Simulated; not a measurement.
# NaBr6Cs2, r2SCAN: a self-consistent calculation at fixed positions

Program: an electronic-structure code (development build), plane waves with its own PAW datasets. The cell is a known structure type with other elements put in, at an estimated volume. It was generated, and needn't be a real material.

## Input

Lengths are in Å, energies in eV and positions fractional. Keys for the starting density, mixing and convergence are left out.

```yaml
crystal:
  lattice:
    - [0.0, 5.356872, 5.356872]
    - [5.356872, 0.0, 5.356872]
    - [5.356872, 5.356872, 0.0]
  atoms:
    - { symbol: Na, position: [0.0, 0.0, 0.0] }
    - { symbol: Br, position: [0.76322, 0.23678, 0.23678] }
    - { symbol: Br, position: [0.23678, 0.76322, 0.23678] }
    - { symbol: Br, position: [0.23678, 0.76322, 0.76322] }
    - { symbol: Br, position: [0.76322, 0.23678, 0.76322] }
    - { symbol: Br, position: [0.23678, 0.23678, 0.76322] }
    - { symbol: Br, position: [0.76322, 0.76322, 0.23678] }
    - { symbol: Cs, position: [0.25, 0.25, 0.25] }
    - { symbol: Cs, position: [0.75, 0.75, 0.75] }
kpoints:
  mp_grid: { grid: [3, 3, 3], shift: [0.0, 0.0, 0.0] }
magnetization:
  spin_polarized: false
scf:
  occupations: { method: fermi_dirac, width: 0.0916 }
  lower_state_search: "off"
hamiltonian:
  pseudopotentials: { kind: paw }
  xc: r2scan
basis:
  ecutwfc: 500
```

## Result

- Free energy: -29626.1629 eV per cell, -3291.7959 eV per atom (its zero depends on the PAW datasets)
- Energy extrapolated to zero smearing: -29625.9436 eV per cell
- Valence electrons: 69
- k-points at the start of the run: 4
- Spin: not polarised

Electrons near each atom are the smooth valence density's integral over a sphere (radii in Å: Na 1.40, Br 1.40, Cs 1.40). The spheres may overlap, only waves up to 11 Å⁻¹ are summed, and the values aren't ionic charges.

| Atom | Electrons |
|---|---|
| Na 1 | 8.81 |
| Br 2 | 5.96 |
| Br 3 | 5.96 |
| Br 4 | 5.96 |
| Br 5 | 5.96 |
| Br 6 | 5.96 |
| Br 7 | 5.96 |
| Cs 8 | 6.68 |
| Cs 9 | 6.68 |

Long-wave Fourier components of the smooth valence density, as its integral over the cell times exp(-iG·r), in electrons:

| h k l | d, Å | Re | Im |
|---|---|---|---|
| 0 0 1 | 6.186 | 11.0 | 0.00 |
| 0 1 0 | 6.186 | 11.0 | 0.00 |
| 1 0 0 | 6.186 | 11.0 | 0.00 |
| 1 1 1 | 6.186 | 11.0 | 0.00 |
| 0 1 1 | 5.357 | 6.67 | 0.00 |
| 1 0 1 | 5.357 | 6.67 | 0.00 |
| 1 1 0 | 5.357 | 6.67 | 0.00 |
| 0 1 -1 | 3.788 | 8.14 | 0.00 |
| 1 0 -1 | 3.788 | 8.14 | 0.00 |
| 1 1 2 | 3.788 | 8.14 | 0.00 |
| 1 -1 0 | 3.788 | 8.14 | 0.00 |
| 1 2 1 | 3.788 | 8.14 | 0.00 |
| 2 1 1 | 3.788 | 8.14 | 0.00 |
| 0 1 2 | 3.230 | 6.30 | 0.00 |

This state isn't known to be the ground state.
